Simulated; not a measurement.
# O5B2Ba6P2, PBE: a self-consistent calculation at fixed positions

Program: an electronic-structure code (development build), plane waves with its own PAW datasets. The cell is a crystal's, with a point defect. It was generated, and needn't be a real material.

## Input

Lengths are in Å, energies in eV and positions fractional. Keys for the starting density, mixing and convergence are left out.

```yaml
crystal:
  lattice:
    - [2.724941, 4.704208, 0.010333]
    - [-2.684125, 4.680643, -0.028675]
    - [0.095755, -0.025994, 13.349641]
  atoms:
    - { symbol: O, position: [0.528509, 0.490152, 0.241377] }
    - { symbol: O, position: [0.479702, 0.016143, 0.745904] }
    - { symbol: O, position: [0.952951, 0.510317, 0.240429] }
    - { symbol: O, position: [0.516602, 0.463453, 0.746392] }
    - { symbol: O, position: [0.499309, 0.969453, 0.260694] }
    - { symbol: B, position: [0.347804, 0.322823, 0.757656] }
    - { symbol: B, position: [0.679405, 0.630193, 0.246529] }
    - { symbol: Ba, position: [0.352015, 0.33305, 0.109099] }
    - { symbol: Ba, position: [0.661077, 0.670943, 0.598911] }
    - { symbol: Ba, position: [0.293941, 0.346101, 0.403327] }
    - { symbol: Ba, position: [0.66468, 0.64913, 0.907281] }
    - { symbol: Ba, position: [0.987308, 0.03166, 0.241956] }
    - { symbol: Ba, position: [0.031695, 0.969027, 0.740709] }
    - { symbol: P, position: [0.03399, 0.969423, 0.005926] }
    - { symbol: P, position: [0.011705, 0.998793, 0.489586] }
kpoints:
  mp_grid: { grid: [4, 4, 2], shift: [0.0, 0.0, 0.5] }
magnetization:
  spin_polarized: false
scf:
  occupations: { method: methfessel_paxton, width: 0.269 }
  lower_state_search: "off"
hamiltonian:
  pseudopotentials: { kind: paw }
  xc: pbe
total_charge: -1
basis:
  ecutwfc: 420
```

## Result

- Free energy: -40364.0897 eV per cell, -2690.9393 eV per atom (its zero depends on the PAW datasets)
- Energy extrapolated to zero smearing: -40364.0859 eV per cell
- Valence electrons: 107
- k-points at the start of the run: 16
- Spin: not polarised

Electrons near each atom are the smooth valence density's integral over a sphere (radii in Å: O 0.95, B 1.15, Ba 1.40, P 1.39). The spheres may overlap, only waves up to 11 Å⁻¹ are summed, and the values aren't ionic charges.

| Atom | Electrons |
|---|---|
| O 1 | 5.93 |
| O 2 | 5.81 |
| O 3 | 5.98 |
| O 4 | 5.80 |
| O 5 | 5.73 |
| B 6 | 3.76 |
| B 7 | 5.15 |
| Ba 8 | 7.50 |
| Ba 9 | 7.44 |
| Ba 10 | 7.44 |
| Ba 11 | 7.41 |
| Ba 12 | 7.54 |
| Ba 13 | 7.47 |
| P 14 | 4.39 |
| P 15 | 4.40 |

Long-wave Fourier components of the smooth valence density, as its integral over the cell times exp(-iG·r), in electrons:

| h k l | d, Å | Re | Im |
|---|---|---|---|
| 0 0 1 | 13.348 | -0.10 | -7.02 |
| 0 0 2 | 6.674 | -30.6 | -2.94 |
| 1 0 0 | 4.704 | -10.6 | 0.14 |
| 1 1 0 | 4.692 | 0.62 | -4.04 |
| 0 1 0 | 4.668 | -1.57 | -0.56 |
| 1 0 1 | 4.451 | -5.06 | -5.17 |
| 0 0 3 | 4.449 | -0.84 | 4.50 |
| 1 1 -1 | 4.432 | -2.33 | -4.78 |
| 0 1 -1 | 4.427 | 6.49 | -5.32 |
| 1 0 -1 | 4.422 | 3.27 | 6.84 |
| 1 1 1 | 4.421 | 6.15 | 5.26 |
| 0 1 1 | 4.387 | -9.07 | 5.66 |
| 1 0 2 | 3.864 | 11.0 | -1.29 |
| 0 1 -2 | 3.852 | -0.49 | 2.18 |

This state isn't known to be the ground state.
